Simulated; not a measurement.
# CrSe2Cu, HSE06: a self-consistent calculation at fixed positions

Program: an electronic-structure code (development build), plane waves with its own PAW datasets. The cell is a crystal's, with a point defect. It was generated, and needn't be a real material.

## Input

Lengths are in Å, energies in eV and positions fractional. Keys for the starting density, mixing and convergence are left out.

```yaml
crystal:
  lattice:
    - [3.691913, -0.056815, -0.09316]
    - [-1.89516, 3.296194, -0.067003]
    - [-2.026553, 0.886507, 6.479457]
  atoms:
    - { symbol: Cr, position: [0.997742, 0.986155, 0.001887], spin: 3.0 }
    - { symbol: Se, position: [0.123431, 0.863698, 0.398533] }
    - { symbol: Se, position: [0.748231, 0.26196, 0.229682] }
    - { symbol: Cu, position: [0.252313, 0.759902, 0.771327], spin: 1.0 }
kpoints:
  mp_grid: { grid: [4, 3, 2], shift: [0, 0, 0] }
magnetization:
  spin_polarized: true
scf:
  occupations: { method: gaussian, width: 0.0176 }
hamiltonian:
  pseudopotentials: { kind: paw }
  xc: hse06
basis:
  ecutwfc: 420
```

## Result

The hybrid ran on the mesh above. Its free energy and density were then corrected to a 6×6×3 mesh, by adding the change that a PBE run showed between the two meshes.

- Free energy: -20938.2542 eV per cell, -5234.5635 eV per atom (its zero depends on the PAW datasets)
- Valence electrons: 65
- k-points at the start of the run: 14
- Spin: collinear
- Total spin moment of the cell: about 3.9 μB

Electrons near each atom are the smooth valence density's integral over a sphere (radii in Å: Cr 1.40, Se 1.40, Cu 1.40). The spheres may overlap, only waves up to 11 Å⁻¹ are summed, and the values aren't ionic charges. The spin moments are the program's own, from other spheres that don't overlap.

| Atom | Electrons | Spin moment, μB |
|---|---|---|
| Cr 1 | 13.23 | 3.60 |
| Se 2 | 15.27 | 0.06 |
| Se 3 | 15.31 | -0.08 |
| Cu 4 | 18.42 | 0.04 |

Long-wave Fourier components of the smooth valence density, as the integral over the cell of the density times exp(-iG·r), in electrons:

| h k l | d, Å | Re | Im |
|---|---|---|---|
| 0 0 1 | 6.452 | 5.25 | -5.43 |
| 0 1 0 | 3.253 | 17.3 | 13.2 |
| 0 0 2 | 3.226 | -12.3 | 11.7 |
| 1 -1 -1 | 3.216 | 13.8 | 11.6 |
| 1 0 0 | 3.084 | 17.0 | -11.3 |
| 1 0 -1 | 3.081 | -17.8 | 10.6 |
| 1 -1 0 | 3.076 | -16.9 | -13.3 |
| 0 1 1 | 3.025 | -16.6 | -7.84 |
| 0 1 -1 | 2.798 | 23.0 | -2.39 |
| 1 -1 -2 | 2.715 | 22.1 | -0.08 |
| 1 0 1 | 2.557 | 21.7 | 0.51 |
| 1 0 -2 | 2.552 | -1.79 | -4.49 |
| 1 -1 1 | 2.479 | -0.20 | 3.23 |
| 0 1 2 | 2.410 | -2.88 | 5.12 |

This state isn't known to be the ground state. The atoms' spin moments are those before the correction to the finer mesh.
